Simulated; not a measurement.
# Re4Pt2C4, a composed functional: a self-consistent calculation at fixed positions

Program: an electronic-structure code (development build), plane waves with its own PAW datasets. The cell is a known structure type with other elements put in, at an estimated volume. It was generated, and needn't be a real material.

## Input

Lengths are in Å, energies in eV and positions fractional. Keys for the starting density, mixing and convergence are left out.

```yaml
crystal:
  lattice:
    - [2.9798234, 0.0, 0.0]
    - [1.4899117, -4.84665006, 0.0]
    - [0.0, 0.0, -7.30756149]
  atoms:
    - { symbol: Re, position: [0.142, 0.716, 0.931] }
    - { symbol: Re, position: [0.858, 0.284, 0.431] }
    - { symbol: Re, position: [0.858, 0.284, 0.069] }
    - { symbol: Re, position: [0.142, 0.716, 0.569] }
    - { symbol: Pt, position: [0.406, 0.188, 0.75] }
    - { symbol: Pt, position: [0.594, 0.812, 0.25] }
    - { symbol: C, position: [0.755, 0.49, 0.75] }
    - { symbol: C, position: [0.245, 0.51, 0.25] }
    - { symbol: C, position: [0.5, 0.0, 0.0] }
    - { symbol: C, position: [0.5, 0.0, 0.5] }
kpoints:
  mp_grid: { grid: [6, 4, 3], shift: [0.0, 0.0, 0.0] }
magnetization:
  spin_polarized: false
scf:
  occupations: { method: fermi_dirac }
  lower_state_search: "off"
hamiltonian:
  pseudopotentials: { kind: paw }
  xc:
    exchange: { pbe: { weight: 1.0, kappa: 0.668, mu: 0.1173 } }
    correlation: pbe
basis:
  ecutwfc: 420
```

## Result

- Free energy: -68531.3520 eV per cell, -6853.1352 eV per atom (its zero depends on the PAW datasets)
- Energy extrapolated to zero smearing: -68531.2541 eV per cell
- Valence electrons: 112
- k-points at the start of the run: 28
- Spin: not polarised

Electrons near each atom are the smooth valence density's integral over a sphere (radii in Å: Re 1.40, Pt 1.40, C 1.06). The spheres may overlap, only waves up to 11 Å⁻¹ are summed, and the values aren't ionic charges.

| Atom | Electrons |
|---|---|
| Re 1 | 14.16 |
| Re 2 | 14.16 |
| Re 3 | 14.16 |
| Re 4 | 14.16 |
| Pt 5 | 17.76 |
| Pt 6 | 17.76 |
| C 7 | 3.96 |
| C 8 | 3.96 |
| C 9 | 4.37 |
| C 10 | 4.37 |

Long-wave Fourier components of the smooth valence density, as its integral over the cell times exp(-iG·r), in electrons:

| h k l | d, Å | Re | Im |
|---|---|---|---|
| 0 1 0 | 4.847 | 1.20 | 0.00 |
| 0 1 1 | 4.039 | 7.69 | 0.00 |
| 0 1 -1 | 4.039 | -7.69 | 0.00 |
| 0 0 2 | 3.654 | 0.24 | 0.00 |
| 0 1 2 | 2.918 | -3.54 | 0.00 |
| 0 1 -2 | 2.918 | -3.54 | 0.00 |
| 1 0 0 | 2.848 | -1.86 | 0.00 |
| 1 1 0 | 2.848 | -1.85 | 0.00 |
| 1 0 1 | 2.654 | 16.0 | 0.00 |
| 1 0 -1 | 2.654 | -16.0 | 0.00 |
| 1 1 1 | 2.654 | -16.0 | 0.00 |
| 1 1 -1 | 2.654 | 16.0 | 0.00 |
| 0 2 0 | 2.423 | -28.1 | 0.00 |
| 0 2 1 | 2.300 | 14.8 | 0.00 |

This state isn't known to be the ground state.
